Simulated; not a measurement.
# Tb2ClO4H4, r2SCAN: a self-consistent calculation at fixed positions

Program: an electronic-structure code (development build), plane waves with its own PAW datasets. The cell is a crystal's, with a point defect. It was generated, and needn't be a real material.

## Input

Lengths are in Å, energies in eV and positions fractional. Keys for the starting density, mixing and convergence are left out.

```yaml
crystal:
  lattice:
    - [6.126603, 0.006458, -0.013606]
    - [0.003894, 3.700966, -0.002853]
    - [-2.312275, -0.007227, 6.237491]
  atoms:
    - { symbol: Tb, position: [0.295865, 0.256125, 0.121645] }
    - { symbol: Tb, position: [0.699832, 0.753201, 0.87378] }
    - { symbol: Cl, position: [0.241202, 0.74875, 0.439665] }
    - { symbol: O, position: [0.100564, 0.762553, 0.911486] }
    - { symbol: O, position: [0.902103, 0.254413, 0.086893] }
    - { symbol: H, position: [0.120633, 0.753639, 0.776849] }
    - { symbol: H, position: [0.883479, 0.254881, 0.228294] }
    - { symbol: O, position: [0.561995, 0.751989, 0.164696] }
    - { symbol: O, position: [0.438713, 0.256444, 0.841622] }
    - { symbol: H, position: [0.686121, 0.757882, 0.308738] }
    - { symbol: H, position: [0.314858, 0.252849, 0.694916] }
kpoints:
  mp_grid: { grid: [3, 5, 3], shift: [0.5, 0.0, 0.0] }
magnetization:
  spin_polarized: false
scf:
  occupations: { method: methfessel_paxton, width: 0.0802 }
hamiltonian:
  pseudopotentials: { kind: paw }
  xc: r2scan
basis:
  ecutwfc: 500
```

## Result

- Free energy: -23336.6153 eV per cell, -2121.5105 eV per atom (its zero depends on the PAW datasets)
- Energy extrapolated to zero smearing: -23336.6177 eV per cell
- Valence electrons: 73
- k-points at the start of the run: 23
- Spin: not polarised

Electrons near each atom are the smooth valence density's integral over a sphere (radii in Å: Tb 1.40, Cl 1.28, O 0.95, H 0.66). The spheres may overlap, only waves up to 11 Å⁻¹ are summed, and the values aren't ionic charges.

| Atom | Electrons |
|---|---|
| Tb 1 | 16.83 |
| Tb 2 | 16.81 |
| Cl 3 | 6.26 |
| O 4 | 5.93 |
| O 5 | 5.90 |
| H 6 | 1.11 |
| H 7 | 1.01 |
| O 8 | 5.87 |
| O 9 | 5.88 |
| H 10 | 0.99 |
| H 11 | 0.96 |

Long-wave Fourier components of the smooth valence density, as its integral over the cell times exp(-iG·r), in electrons:

| h k l | d, Å | Re | Im |
|---|---|---|---|
| 0 0 1 | 6.232 | 33.3 | -2.01 |
| 1 0 0 | 5.740 | -9.94 | -6.16 |
| 1 0 -1 | 5.231 | 9.42 | 5.22 |
| 0 1 0 | 3.701 | -0.15 | 4.59 |
| 1 0 1 | 3.636 | -14.6 | 3.41 |
| 1 0 -2 | 3.258 | 20.1 | -3.30 |
| 0 1 -1 | 3.184 | 12.6 | -4.58 |
| 0 1 1 | 3.180 | -12.6 | -3.45 |
| 0 0 2 | 3.116 | 1.26 | 2.90 |
| 1 1 0 | 3.112 | -17.1 | 0.35 |
| 1 -1 0 | 3.108 | 17.8 | 0.68 |
| 2 0 -1 | 3.042 | -12.9 | -1.13 |
| 1 1 -1 | 3.025 | -8.63 | 1.12 |
| 1 -1 -1 | 3.018 | 8.75 | -1.25 |

This state isn't known to be the ground state.
